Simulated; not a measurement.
# AgBiSe2, PBE: a self-consistent calculation at fixed positions

Program: an electronic-structure code (development build), plane waves with its own PAW datasets. The cell is a known structure type with other elements put in, at an estimated volume. It was generated, and needn't be a real material.

## Input

Lengths are in Å, energies in eV and positions fractional. Keys for the starting density, mixing and convergence are left out.

```yaml
crystal:
  lattice:
    - [0.0, 3.790903, 3.790903]
    - [3.790903, 0.0, 3.790903]
    - [3.790903, 3.790903, 0.0]
  atoms:
    - { symbol: Ag, position: [0.75, 0.75, 0.75] }
    - { symbol: Bi, position: [0.0, 0.0, 0.0] }
    - { symbol: Se, position: [0.5, 0.5, 0.5] }
    - { symbol: Se, position: [0.25, 0.25, 0.25] }
kpoints:
  mp_grid: { grid: [4, 4, 4], shift: [0.0, 0.0, 0.0] }
magnetization:
  spin_polarized: false
scf:
  occupations: { method: fermi_dirac }
  lower_state_search: "off"
hamiltonian:
  pseudopotentials: { kind: paw }
  xc: pbe
basis:
  ecutwfc: 420
```

## Result

- Free energy: -30923.7598 eV per cell, -7730.9399 eV per atom (its zero depends on the PAW datasets)
- Energy extrapolated to zero smearing: -30923.7198 eV per cell
- Valence electrons: 66
- k-points at the start of the run: 8
- Spin: not polarised

Electrons near each atom are the smooth valence density's integral over a sphere (radii in Å: Ag 1.40, Bi 1.40, Se 1.40). The spheres may overlap, only waves up to 11 Å⁻¹ are summed, and the values aren't ionic charges.

| Atom | Electrons |
|---|---|
| Ag 1 | 17.83 |
| Bi 2 | 12.56 |
| Se 3 | 14.65 |
| Se 4 | 14.68 |

Long-wave Fourier components of the smooth valence density, as the integral over the cell of the density times exp(-iG·r), in electrons:

| h k l | d, Å | Re | Im |
|---|---|---|---|
| 0 0 1 | 4.377 | -2.51 | 2.33 |
| 0 1 0 | 4.377 | -2.51 | 2.33 |
| 1 0 0 | 4.377 | -2.51 | 2.33 |
| 1 1 1 | 4.377 | -2.51 | -2.33 |
| 0 1 1 | 3.791 | -4.88 | 0.00 |
| 1 0 1 | 3.791 | -4.88 | 0.00 |
| 1 1 0 | 3.791 | -4.88 | 0.00 |
| 0 1 -1 | 2.681 | 38.4 | 0.00 |
| 1 0 -1 | 2.681 | 38.4 | 0.00 |
| 1 1 2 | 2.681 | 38.4 | 0.00 |
| 1 2 1 | 2.681 | 38.4 | 0.00 |
| 1 -1 0 | 2.681 | 38.4 | 0.00 |
| 2 1 1 | 2.681 | 38.4 | 0.00 |
| 0 1 2 | 2.286 | -3.25 | -1.14 |

This state isn't known to be the ground state.
